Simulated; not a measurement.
# Cu4Os4Br4H4, a composed functional: a self-consistent calculation at fixed positions

Program: an electronic-structure code (development build), plane waves with its own PAW datasets. The cell is a known structure type with other elements put in, at an estimated volume. It was generated, and needn't be a real material.

## Input

Lengths are in Å, energies in eV and positions fractional. Keys for the starting density, mixing and convergence are left out.

```yaml
crystal:
  lattice:
    - [3.924169, 0.0, 5.234618]
    - [0.0, 7.118415, 0.0]
    - [-2.799496, 0.0, 5.234618]
  atoms:
    - { symbol: Cu, position: [0.03201, 0.11772, 0.25376] }
    - { symbol: Cu, position: [0.96799, 0.61772, 0.24624] }
    - { symbol: Cu, position: [0.96799, 0.88228, 0.74624] }
    - { symbol: Cu, position: [0.03201, 0.38228, 0.75376] }
    - { symbol: Os, position: [0.8807, 0.1478, 0.6511] }
    - { symbol: Os, position: [0.1193, 0.6478, 0.8489] }
    - { symbol: Os, position: [0.1193, 0.8522, 0.3489] }
    - { symbol: Os, position: [0.8807, 0.3522, 0.1511] }
    - { symbol: Br, position: [0.3115, 0.0907, 0.8219] }
    - { symbol: Br, position: [0.6885, 0.5907, 0.6781] }
    - { symbol: Br, position: [0.6885, 0.9093, 0.1781] }
    - { symbol: Br, position: [0.3115, 0.4093, 0.3219] }
    - { symbol: H, position: [0.674, 0.128, 0.854] }
    - { symbol: H, position: [0.326, 0.628, 0.646] }
    - { symbol: H, position: [0.326, 0.872, 0.146] }
    - { symbol: H, position: [0.674, 0.372, 0.354] }
kpoints:
  mp_grid: { grid: [3, 3, 4], shift: [0.5, 0.5, 0.0] }
magnetization:
  spin_polarized: false
scf:
  occupations: { method: fermi_dirac, width: 0.1099 }
  lower_state_search: "off"
hamiltonian:
  pseudopotentials: { kind: paw }
  xc:
    exchange: { pbe: { weight: 1.0, kappa: 1.19, mu: 0.2026 } }
    correlation: pbesol
basis:
  ecutwfc: 420
```

## Result

- Free energy: -83206.7941 eV per cell, -5200.4246 eV per atom (its zero depends on the PAW datasets)
- Energy extrapolated to zero smearing: -83206.5305 eV per cell
- Valence electrons: 172
- k-points at the start of the run: 14
- Spin: not polarised

Electrons near each atom are the smooth valence density's integral over a sphere (radii in Å: Cu 1.40, Os 1.40, Br 1.40, H 0.66). The spheres may overlap, only waves up to 11 Å⁻¹ are summed, and the values aren't ionic charges.

| Atom | Electrons |
|---|---|
| Cu 1 | 19.93 |
| Cu 2 | 19.93 |
| Cu 3 | 19.93 |
| Cu 4 | 19.93 |
| Os 5 | 15.60 |
| Os 6 | 15.60 |
| Os 7 | 15.60 |
| Os 8 | 15.60 |
| Br 9 | 6.02 |
| Br 10 | 6.02 |
| Br 11 | 6.02 |
| Br 12 | 6.02 |
| H 13 | 0.94 |
| H 14 | 0.94 |
| H 15 | 0.94 |
| H 16 | 0.94 |

Long-wave Fourier components of the smooth valence density, as its integral over the cell times exp(-iG·r), in electrons:

| h k l | d, Å | Re | Im |
|---|---|---|---|
| 1 0 0 | 5.929 | 98.6 | 0.00 |
| 1 1 0 | 4.556 | 10.5 | 0.00 |
| 1 -1 0 | 4.556 | -10.5 | 0.00 |
| 0 1 1 | 4.292 | -9.89 | 0.00 |
| 0 1 -1 | 4.292 | -9.89 | 0.00 |
| 1 1 1 | 4.217 | -30.9 | 0.00 |
| 1 -1 1 | 4.217 | -30.9 | 0.00 |
| 0 2 0 | 3.559 | -0.06 | 0.00 |
| 1 2 0 | 3.052 | -4.10 | 0.00 |
| 1 -2 0 | 3.052 | -4.10 | 0.00 |
| 1 1 -1 | 3.026 | 1.38 | 0.00 |
| 1 -1 -1 | 3.026 | 1.38 | 0.00 |
| 0 2 1 | 2.968 | -18.1 | 0.00 |
| 0 2 -1 | 2.968 | 18.1 | 0.00 |

This state isn't known to be the ground state.
